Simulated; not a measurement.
# W2Ge4, r2SCANh: a self-consistent calculation at fixed positions

Program: an electronic-structure code (development build), plane waves with its own PAW datasets. The cell is strained, with displaced atoms. It was generated, and needn't be a real material.

## Input

Lengths are in Å, energies in eV and positions fractional. Keys for the starting density, mixing and convergence are left out.

```yaml
crystal:
  lattice:
    - [-1.50653, 1.54144, 4.462806]
    - [3.248655, 0.060759, 0.065074]
    - [0.121518, 6.631213, -0.128011]
  atoms:
    - { symbol: W, position: [0.949772, 0.974149, 0.024982] }
    - { symbol: W, position: [0.983524, 0.020553, 0.48609] }
    - { symbol: Ge, position: [0.619023, 0.342446, 0.842543] }
    - { symbol: Ge, position: [0.650439, 0.329936, 0.329825] }
    - { symbol: Ge, position: [0.345102, 0.637587, 0.659666] }
    - { symbol: Ge, position: [0.316036, 0.72974, 0.168713] }
kpoints:
  mp_grid: { grid: [3, 4, 2], shift: [0, 0, 0] }
magnetization:
  spin_polarized: false
scf:
  occupations: { method: fermi_dirac }
hamiltonian:
  pseudopotentials: { kind: paw }
  xc: r2scanh
basis:
  ecutwfc: 500
```

## Result

The hybrid ran on the mesh above. Its free energy and density were then corrected to a 4×6×3 mesh, by adding the change that an r2SCAN run showed between the two meshes.

- Free energy: -37998.4995 eV per cell, -6333.0832 eV per atom (its zero depends on the PAW datasets)
- Valence electrons: 84
- k-points at the start of the run: 14
- Spin: not polarised

Electrons near each atom are the smooth valence density's integral over a sphere (radii in Å: W 1.40, Ge 1.40). The spheres may overlap, only waves up to 11 Å⁻¹ are summed, and the values aren't ionic charges.

| Atom | Electrons |
|---|---|
| W 1 | 12.37 |
| W 2 | 12.28 |
| Ge 3 | 13.10 |
| Ge 4 | 13.29 |
| Ge 5 | 13.05 |
| Ge 6 | 13.23 |

Long-wave Fourier components of the smooth valence density, as its integral over the cell times exp(-iG·r), in electrons:

| h k l | d, Å | Re | Im |
|---|---|---|---|
| 0 0 1 | 6.301 | 0.15 | -3.84 |
| 1 0 0 | 4.522 | -6.36 | 1.40 |
| 1 0 1 | 4.374 | 0.36 | -3.10 |
| 1 0 -1 | 3.229 | -1.46 | 5.61 |
| 0 0 2 | 3.150 | -3.75 | -1.03 |
| 0 1 0 | 3.094 | -2.81 | 0.66 |
| 1 0 2 | 3.071 | -2.81 | 0.18 |
| 1 -1 0 | 3.016 | -2.28 | -1.17 |
| 0 1 1 | 2.929 | 3.55 | -3.79 |
| 1 -1 1 | 2.813 | -4.24 | 1.42 |
| 0 1 -1 | 2.647 | 0.37 | 8.01 |
| 1 -1 -1 | 2.636 | 1.30 | -9.15 |
| 2 0 1 | 2.376 | -1.04 | 4.14 |
| 0 1 2 | 2.363 | 42.3 | -2.62 |

This state isn't known to be the ground state.
